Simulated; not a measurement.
# Te4Ni2, PBE: a self-consistent calculation at fixed positions

Program: an electronic-structure code (development build), plane waves with its own PAW datasets. The cell is a known structure type with other elements put in, then strained and with its atoms displaced. It was generated, and needn't be a real material.

## Input

Lengths are in Å, energies in eV and positions fractional. Keys for the starting density, mixing and convergence are left out.

```yaml
crystal:
  lattice:
    - [6.086732, -0.055098, -0.009616]
    - [-0.062004, 6.942159, 0.011435]
    - [-0.005198, 0.005493, 3.309448]
  atoms:
    - { symbol: Te, position: [0.238802, 0.370502, 0.990366] }
    - { symbol: Te, position: [0.789555, 0.668648, 0.966949] }
    - { symbol: Te, position: [0.669848, 0.118041, 0.50402] }
    - { symbol: Te, position: [0.362591, 0.859794, 0.552761] }
    - { symbol: Ni, position: [0.028141, 0.010845, 0.078297] }
    - { symbol: Ni, position: [0.481225, 0.548768, 0.676491] }
kpoints:
  mp_grid: { grid: [3, 3, 5], shift: [0.5, 0.5, 0.5] }
magnetization:
  spin_polarized: false
scf:
  occupations: { method: fermi_dirac }
  lower_state_search: "off"
hamiltonian:
  pseudopotentials: { kind: paw }
  xc: pbe
basis:
  ecutwfc: 420
```

## Result

- Free energy: -39596.9440 eV per cell, -6599.4907 eV per atom (its zero depends on the PAW datasets)
- Energy extrapolated to zero smearing: -39596.8701 eV per cell
- Valence electrons: 100
- k-points at the start of the run: 23
- Spin: not polarised

Electrons near each atom are the smooth valence density's integral over a sphere (radii in Å: Te 1.40, Ni 1.38). The spheres may overlap, only waves up to 11 Å⁻¹ are summed, and the values aren't ionic charges.

| Atom | Electrons |
|---|---|
| Te 1 | 14.18 |
| Te 2 | 14.13 |
| Te 3 | 14.11 |
| Te 4 | 14.24 |
| Ni 5 | 17.30 |
| Ni 6 | 18.28 |

Long-wave Fourier components of the smooth valence density, as its integral over the cell times exp(-iG·r), in electrons:

| h k l | d, Å | Re | Im |
|---|---|---|---|
| 0 1 0 | 6.941 | 3.53 | 7.37 |
| 1 0 0 | 6.086 | -11.3 | -3.69 |
| 1 -1 0 | 4.617 | 23.4 | 9.57 |
| 1 1 0 | 4.536 | 14.5 | -2.32 |
| 0 2 0 | 3.471 | 19.1 | -8.97 |
| 0 0 1 | 3.309 | 6.65 | 12.3 |
| 2 0 0 | 3.043 | 2.03 | 3.03 |
| 1 -2 0 | 3.038 | -29.4 | -9.11 |
| 1 2 0 | 2.992 | 32.6 | -2.58 |
| 0 1 1 | 2.991 | -13.3 | -19.3 |
| 0 1 -1 | 2.983 | 1.91 | 15.3 |
| 1 0 -1 | 2.911 | 29.3 | 16.5 |
| 1 0 1 | 2.904 | 31.4 | -23.0 |
| 2 -1 0 | 2.805 | 23.1 | -13.4 |

This state isn't known to be the ground state.
